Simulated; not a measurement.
# Nb2S4, PBEsol with spin-orbit coupling: a self-consistent calculation at fixed positions

Program: an electronic-structure code (development build), plane waves with its own PAW datasets. The cell is strained, with displaced atoms. It was generated, and needn't be a real material. It carries a charge of -1 e.

## Input

Lengths are in Å, energies in eV and positions fractional. Keys for the starting density, mixing and convergence are left out.

```yaml
crystal:
  lattice:
    - [3.432026, 0.003323, -0.080566]
    - [-1.713136, 2.934382, 0.166207]
    - [-0.43145, 0.77867, 17.488474]
  atoms:
    - { symbol: Nb, position: [0.738657, 0.356742, 0.248558], spin: 1, spin_axis: [-0.02464, 0.04447, 0.99871] }
    - { symbol: Nb, position: [0.262835, 0.582265, 0.735306], spin: 1, spin_axis: [-0.02464, 0.04447, 0.99871] }
    - { symbol: S, position: [0.010134, 0.015331, 0.148802] }
    - { symbol: S, position: [0.941346, 0.979419, 0.355256] }
    - { symbol: S, position: [0.899015, 0.054975, 0.663898] }
    - { symbol: S, position: [0.015016, 0.049694, 0.835951] }
kpoints:
  mp_grid: { grid: [6, 6, 1], shift: [0.5, 0.0, 0.0] }
magnetization:
  noncollinear: true
  spin_orbit: true
scf:
  occupations: { method: fermi_dirac }
hamiltonian:
  pseudopotentials: { kind: paw_fr }
  xc: pbesol
total_charge: -1
basis:
  ecutwfc: 420
```

## Result

- Free energy: -12530.9104 eV per cell, -2088.4851 eV per atom (its zero depends on the PAW datasets)
- Energy extrapolated to zero smearing: -12530.8480 eV per cell
- Valence electrons: 51
- k-points at the start of the run: 36
- Spin: spinor wavefunctions, with every site's spin moment under 0.01 μB

Electrons near each atom are the smooth valence density's integral over a sphere (radii in Å: Nb 1.40, S 1.32). The spheres may overlap, only waves up to 11 Å⁻¹ are summed, and the values aren't ionic charges.

| Atom | Electrons |
|---|---|
| Nb 1 | 11.21 |
| Nb 2 | 11.93 |
| S 3 | 5.31 |
| S 4 | 5.26 |
| S 5 | 5.87 |
| S 6 | 5.40 |

Long-wave Fourier components of the smooth valence density, as the integral over the cell of the density times exp(-iG·r), in electrons:

| h k l | d, Å | Re | Im |
|---|---|---|---|
| 0 0 1 | 17.424 | -1.17 | 0.64 |
| 0 0 2 | 8.712 | -31.6 | -2.28 |
| 0 0 3 | 5.808 | 2.46 | -2.74 |
| 0 0 4 | 4.356 | 6.21 | 4.02 |
| 0 0 5 | 3.485 | -2.72 | -0.17 |
| 1 0 0 | 2.966 | 8.61 | 1.99 |
| 1 -1 -1 | 2.953 | 13.0 | -3.21 |
| 1 -1 0 | 2.952 | 1.27 | 5.03 |
| 0 1 1 | 2.929 | -6.35 | -2.17 |
| 0 1 0 | 2.928 | -0.08 | -3.50 |
| 1 0 1 | 2.925 | 12.9 | -0.85 |
| 1 0 -1 | 2.922 | -12.2 | -0.88 |
| 0 0 6 | 2.904 | -3.46 | -4.09 |
| 1 -1 -2 | 2.872 | 2.45 | -4.32 |

This state isn't known to be the ground state.
